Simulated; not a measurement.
# CdTlPd, PBE: a self-consistent calculation at fixed positions

Program: an electronic-structure code (development build), plane waves with its own PAW datasets. The cell is a known structure type with other elements put in, then strained and with its atoms displaced. It was generated, and needn't be a real material.

## Input

Lengths are in Å, energies in eV and positions fractional. Keys for the starting density, mixing and convergence are left out.

```yaml
crystal:
  lattice:
    - [0.038174, 3.18817, 3.1409]
    - [3.196551, 0.022462, 3.156612]
    - [3.16072, 3.168051, 0.058292]
  atoms:
    - { symbol: Cd, position: [0.517756, 0.497906, 0.488115] }
    - { symbol: Tl, position: [0.016244, 0.99764, 0.966165] }
    - { symbol: Pd, position: [0.254635, 0.271693, 0.231072] }
kpoints:
  mp_grid: { grid: [5, 5, 5], shift: [0.5, 0.0, 0.0] }
magnetization:
  spin_polarized: false
scf:
  occupations: { method: fermi_dirac, width: 0.0239 }
  lower_state_search: "off"
hamiltonian:
  pseudopotentials: { kind: paw }
  xc: pbe
basis:
  ecutwfc: 420
```

## Result

- Free energy: -26671.5500 eV per cell, -8890.5167 eV per atom (its zero depends on the PAW datasets)
- Energy extrapolated to zero smearing: -26671.5492 eV per cell
- Valence electrons: 51
- k-points at the start of the run: 63
- Spin: not polarised

Electrons near each atom are the smooth valence density's integral over a sphere (radii in Å: Cd 1.40, Tl 1.40, Pd 1.40). The spheres may overlap, only waves up to 11 Å⁻¹ are summed, and the values aren't ionic charges.

| Atom | Electrons |
|---|---|
| Cd 1 | 18.85 |
| Tl 2 | 11.43 |
| Pd 3 | 17.49 |

Long-wave Fourier components of the smooth valence density, as its integral over the cell times exp(-iG·r), in electrons:

| h k l | d, Å | Re | Im |
|---|---|---|---|
| 1 1 1 | 3.682 | -6.22 | 14.8 |
| 0 1 0 | 3.647 | -8.61 | -13.3 |
| 1 0 0 | 3.622 | -7.11 | -12.4 |
| 0 0 1 | 3.591 | -5.35 | -12.5 |
| 1 0 1 | 3.167 | 9.03 | -0.81 |
| 0 1 1 | 3.159 | 8.78 | 3.08 |
| 1 1 0 | 3.119 | 9.00 | 0.00 |
| 1 2 1 | 2.246 | 23.7 | -1.04 |
| 2 1 1 | 2.237 | 23.6 | -1.96 |
| 1 1 2 | 2.237 | 23.5 | 2.69 |
| 1 -1 0 | 2.236 | 23.6 | -0.92 |
| 0 1 -1 | 2.207 | 23.0 | -3.67 |
| 1 0 -1 | 2.194 | 22.7 | -4.53 |
| 1 2 2 | 1.918 | -5.91 | -6.24 |

This state isn't known to be the ground state.
